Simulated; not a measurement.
# ZrGaNi2, a composed functional: a self-consistent calculation at fixed positions

Program: an electronic-structure code (development build), plane waves with its own PAW datasets. The cell is strained, with displaced atoms. It was generated, and needn't be a real material.

## Input

Lengths are in Å, energies in eV and positions fractional. Keys for the starting density, mixing and convergence are left out.

```yaml
crystal:
  lattice:
    - [0.001193, 3.021696, 3.042325]
    - [3.02236, 0.00556, 3.037959]
    - [3.043132, 3.038102, -0.015213]
  atoms:
    - { symbol: Zr, position: [0.487586, 0.502328, 0.493911] }
    - { symbol: Ga, position: [0.06322, 0.978328, 0.994204] }
    - { symbol: Ni, position: [0.28687, 0.259356, 0.269735] }
    - { symbol: Ni, position: [0.688704, 0.769904, 0.776341] }
kpoints:
  mp_grid: { grid: [3, 3, 3], shift: [0, 0, 0] }
magnetization:
  spin_polarized: false
scf:
  occupations: { method: methfessel_paxton, width: 0.0695 }
hamiltonian:
  pseudopotentials: { kind: paw }
  xc: { exchange: pbesol, correlation: pbesol, exx: { coeff: 0.349 } }
basis:
  ecutwfc: 420
```

## Result

The hybrid ran on the mesh above. Its free energy and density were then corrected to a 5×5×5 mesh, by adding the change that a PBEsol run showed between the two meshes.

- Free energy: -19547.2545 eV per cell, -4886.8136 eV per atom (its zero depends on the PAW datasets)
- Valence electrons: 61
- k-points at the start of the run: 14
- Spin: not polarised

Electrons near each atom are the smooth valence density's integral over a sphere (radii in Å: Zr 1.40, Ga 1.40, Ni 1.38). The spheres may overlap, only waves up to 11 Å⁻¹ are summed, and the values aren't ionic charges.

| Atom | Electrons |
|---|---|
| Zr 1 | 10.20 |
| Ga 2 | 12.40 |
| Ni 3 | 18.04 |
| Ni 4 | 18.07 |

Long-wave Fourier components of the smooth valence density, as the integral over the cell of the density times exp(-iG·r), in electrons:

| h k l | d, Å | Re | Im |
|---|---|---|---|
| 0 0 1 | 3.525 | 3.53 | -0.01 |
| 1 1 1 | 3.502 | 10.1 | -4.09 |
| 1 0 0 | 3.500 | -6.76 | -5.04 |
| 0 1 0 | 3.493 | 3.83 | 1.35 |
| 1 1 0 | 3.048 | -11.8 | -1.60 |
| 0 1 1 | 3.032 | -11.8 | 8.23 |
| 1 0 1 | 3.027 | -12.0 | -0.75 |
| 1 0 -1 | 2.156 | 30.9 | 1.74 |
| 0 1 -1 | 2.151 | 33.1 | 1.72 |
| 1 1 2 | 2.150 | 31.4 | -7.41 |
| 2 1 1 | 2.144 | 28.2 | -5.18 |
| 1 2 1 | 2.143 | 31.8 | -5.77 |
| 1 -1 0 | 2.135 | 30.4 | 0.17 |
| 1 1 -1 | 1.842 | -2.15 | -2.74 |

This state isn't known to be the ground state. Spin polarisation was switched off, and a magnetic state may lie much lower.
